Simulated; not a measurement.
# Pb2Ni2F12, PBE +U: a self-consistent calculation at fixed positions

Program: an electronic-structure code (development build), plane waves with its own PAW datasets. The cell matches entry 1527520 of the Crystallography Open Database, at 0.966 times its volume per atom.

## Input

Lengths are in Å, energies in eV and positions fractional. Keys for the starting density, mixing and convergence are left out.

```yaml
crystal:
  lattice:
    - [5.15052636, 2.97366282, 9.22679726]
    - [-2.57526318, 1.48683141, 4.61339863]
    - [0.0, -2.97365293, 4.61339863]
  atoms:
    - { symbol: Pb, position: [0.25, 0.5, 0.5], spin: 0.0 }
    - { symbol: Pb, position: [0.75, 0.5, 0.5], spin: 0.0 }
    - { symbol: Ni, position: [0.0, 0.0, 0.0], spin: 2.0 }
    - { symbol: Ni, position: [0.5, 0.0, 0.0], spin: -2.0 }
    - { symbol: F, position: [0.1195, 0.619, 0.902], spin: 0.0 }
    - { symbol: F, position: [0.6195, 0.619, 0.902], spin: 0.0 }
    - { symbol: F, position: [0.451, 0.239, 0.619], spin: 0.0 }
    - { symbol: F, position: [0.951, 0.239, 0.619], spin: 0.0 }
    - { symbol: F, position: [0.3095, 0.902, 0.239], spin: 0.0 }
    - { symbol: F, position: [0.8095, 0.902, 0.239], spin: 0.0 }
    - { symbol: F, position: [0.3805, 0.381, 0.098], spin: 0.0 }
    - { symbol: F, position: [0.8805, 0.381, 0.098], spin: 0.0 }
    - { symbol: F, position: [0.049, 0.761, 0.381], spin: 0.0 }
    - { symbol: F, position: [0.549, 0.761, 0.381], spin: 0.0 }
    - { symbol: F, position: [0.1905, 0.098, 0.761], spin: 0.0 }
    - { symbol: F, position: [0.6905, 0.098, 0.761], spin: 0.0 }
kpoints:
  mp_grid: { grid: [2, 4, 4], shift: [0.0, 0.0, 0.0] }
magnetization:
  spin_polarized: true
scf:
  occupations: { method: fermi_dirac, width: 0.022 }
  lower_state_search: "off"
hamiltonian:
  pseudopotentials: { kind: paw }
  xc: pbe
  hubbard:
    projectors: all-electron-ortho-atomic
    sites: [{ species: Ni, l: d, u_eff: 2.55 }]
basis:
  ecutwfc: 420
```

## Result

- Free energy: -45187.3838 eV per cell, -2824.2115 eV per atom (its zero depends on the PAW datasets)
- Energy extrapolated to zero smearing: -45187.3838 eV per cell
- Valence electrons: 148
- k-points at the start of the run: 20
- Spin: collinear
- Total spin moment of the cell: about 0.0 μB

Electrons near each atom are the smooth valence density's integral over a sphere (radii in Å: Pb 1.40, Ni 1.38, F 0.96). The spheres may overlap, only waves up to 11 Å⁻¹ are summed, and the values aren't ionic charges. The spin moments are the program's own, from other spheres that don't overlap.

| Atom | Electrons | Spin moment, μB |
|---|---|---|
| Pb 1 | 12.17 | 0.00 |
| Pb 2 | 12.17 | 0.00 |
| Ni 3 | 17.96 | 1.65 |
| Ni 4 | 17.96 | -1.65 |
| F 5 | 6.71 | 0.03 |
| F 6 | 6.71 | -0.03 |
| F 7 | 6.71 | -0.03 |
| F 8 | 6.71 | 0.03 |
| F 9 | 6.71 | -0.03 |
| F 10 | 6.71 | 0.03 |
| F 11 | 6.71 | -0.03 |
| F 12 | 6.71 | 0.03 |
| F 13 | 6.71 | 0.03 |
| F 14 | 6.71 | -0.03 |
| F 15 | 6.71 | 0.03 |
| F 16 | 6.71 | -0.03 |

Long-wave Fourier components of the smooth valence density, as its integral over the cell times exp(-iG·r), in electrons:

| h k l | d, Å | Re | Im |
|---|---|---|---|
| 2 1 1 | 4.613 | 15.6 | 0.00 |
| 0 1 0 | 4.245 | 14.9 | 0.00 |
| 2 0 0 | 4.245 | 14.9 | 0.00 |
| 0 0 1 | 4.245 | 14.9 | 0.00 |
| 2 1 0 | 3.749 | 53.1 | 0.00 |
| 0 1 1 | 3.749 | 53.1 | 0.00 |
| 2 0 1 | 3.749 | 53.1 | 0.00 |
| 2 2 1 | 2.734 | 33.8 | 0.00 |
| 4 1 1 | 2.734 | 33.8 | 0.00 |
| 2 1 2 | 2.734 | 33.8 | 0.00 |
| 2 -1 0 | 2.575 | 8.55 | 0.00 |
| 0 1 -1 | 2.575 | 8.55 | 0.00 |
| 2 0 -1 | 2.575 | 8.55 | 0.00 |
| 4 2 1 | 2.352 | 10.1 | 0.00 |

This state isn't known to be the ground state.
